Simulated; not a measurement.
# BaCe2NiO5, PBE +U: a self-consistent calculation at fixed positions

Program: an electronic-structure code (development build), plane waves with its own PAW datasets. The cell is a known structure type with other elements put in, at an estimated volume. It was generated, and needn't be a real material.

## Input

Lengths are in Å, energies in eV and positions fractional. Keys for the starting density, mixing and convergence are left out.

```yaml
crystal:
  lattice:
    - [0.0, 5.87515988, 0.0]
    - [3.80205352, 0.0, 0.0]
    - [1.90102676, 2.93757994, -5.81457565]
  atoms:
    - { symbol: Ba, position: [0.0, 0.0, 0.0] }
    - { symbol: Ce, position: [0.7038, 0.2038, 0.5924] }
    - { symbol: Ce, position: [0.2962, 0.7962, 0.4076] }
    - { symbol: Ni, position: [0.5, 0.5, 0.0] }
    - { symbol: O, position: [0.5, 0.0, 0.0] }
    - { symbol: O, position: [0.107, 0.348, 0.304] }
    - { symbol: O, position: [0.589, 0.348, 0.304] }
    - { symbol: O, position: [0.893, 0.652, 0.696] }
    - { symbol: O, position: [0.411, 0.652, 0.696] }
kpoints:
  mp_grid: { grid: [4, 5, 3], shift: [0.0, 0.0, 0.0] }
magnetization:
  spin_polarized: true
scf:
  occupations: { method: fermi_dirac, width: 0.0192 }
hamiltonian:
  pseudopotentials: { kind: paw }
  xc: pbe
  hubbard:
    projectors: all-electron-ortho-atomic
    sites:
      - { species: Ce, l: f, u_eff: 3.84 }
      - { species: Ni, l: d, u_eff: 5.65 }
      - { species: O, l: p, u_eff: 0.0 }
    v: [{ species: [Ce, O], l: [f, p], v: 0.65, r_cut: 2.717 }]
basis:
  ecutwfc: 420
```

## Result

- Free energy: -27785.4519 eV per cell, -3087.2724 eV per atom (its zero depends on the PAW datasets)
- Energy extrapolated to zero smearing: -27785.4519 eV per cell
- Valence electrons: 82
- k-points at the start of the run: 31
- Spin: collinear
- Total spin moment of the cell: about 0.0 μB

Electrons near each atom are the smooth valence density's integral over a sphere (radii in Å: Ba 1.40, Ce 1.40, Ni 1.38, O 0.95). The spheres may overlap, only waves up to 11 Å⁻¹ are summed, and the values aren't ionic charges. The spin moments are the program's own, from other spheres that don't overlap.

| Atom | Electrons | Spin moment, μB |
|---|---|---|
| Ba 1 | 7.35 | 0.01 |
| Ce 2 | 9.58 | 0.86 |
| Ce 3 | 9.58 | 0.86 |
| Ni 4 | 17.76 | -1.60 |
| O 5 | 5.80 | -0.05 |
| O 6 | 5.69 | -0.06 |
| O 7 | 5.69 | -0.06 |
| O 8 | 5.69 | -0.06 |
| O 9 | 5.69 | -0.06 |

Long-wave Fourier components of the smooth valence density, as its integral over the cell times exp(-iG·r), in electrons:

| h k l | d, Å | Re | Im |
|---|---|---|---|
| 0 0 1 | 5.815 | 6.61 | 0.00 |
| 1 0 0 | 5.244 | -20.6 | 0.00 |
| 1 0 1 | 5.244 | -20.6 | 0.00 |
| 0 1 0 | 3.614 | -13.1 | 0.00 |
| 0 1 1 | 3.614 | -13.1 | 0.00 |
| 1 0 2 | 3.236 | -5.64 | 0.00 |
| 1 0 -1 | 3.236 | -5.64 | 0.00 |
| 1 1 1 | 3.192 | 3.53 | 0.00 |
| 1 -1 0 | 3.192 | 3.53 | 0.00 |
| 2 0 1 | 2.938 | 12.2 | 0.00 |
| 0 0 2 | 2.907 | 10.5 | 0.00 |
| 1 1 0 | 2.798 | 18.3 | 0.00 |
| 1 1 2 | 2.798 | 18.3 | 0.00 |
| 1 -1 1 | 2.798 | 18.3 | 0.00 |

This state isn't known to be the ground state. An open f shell has many self-consistent states, and a run often ends in a higher one.
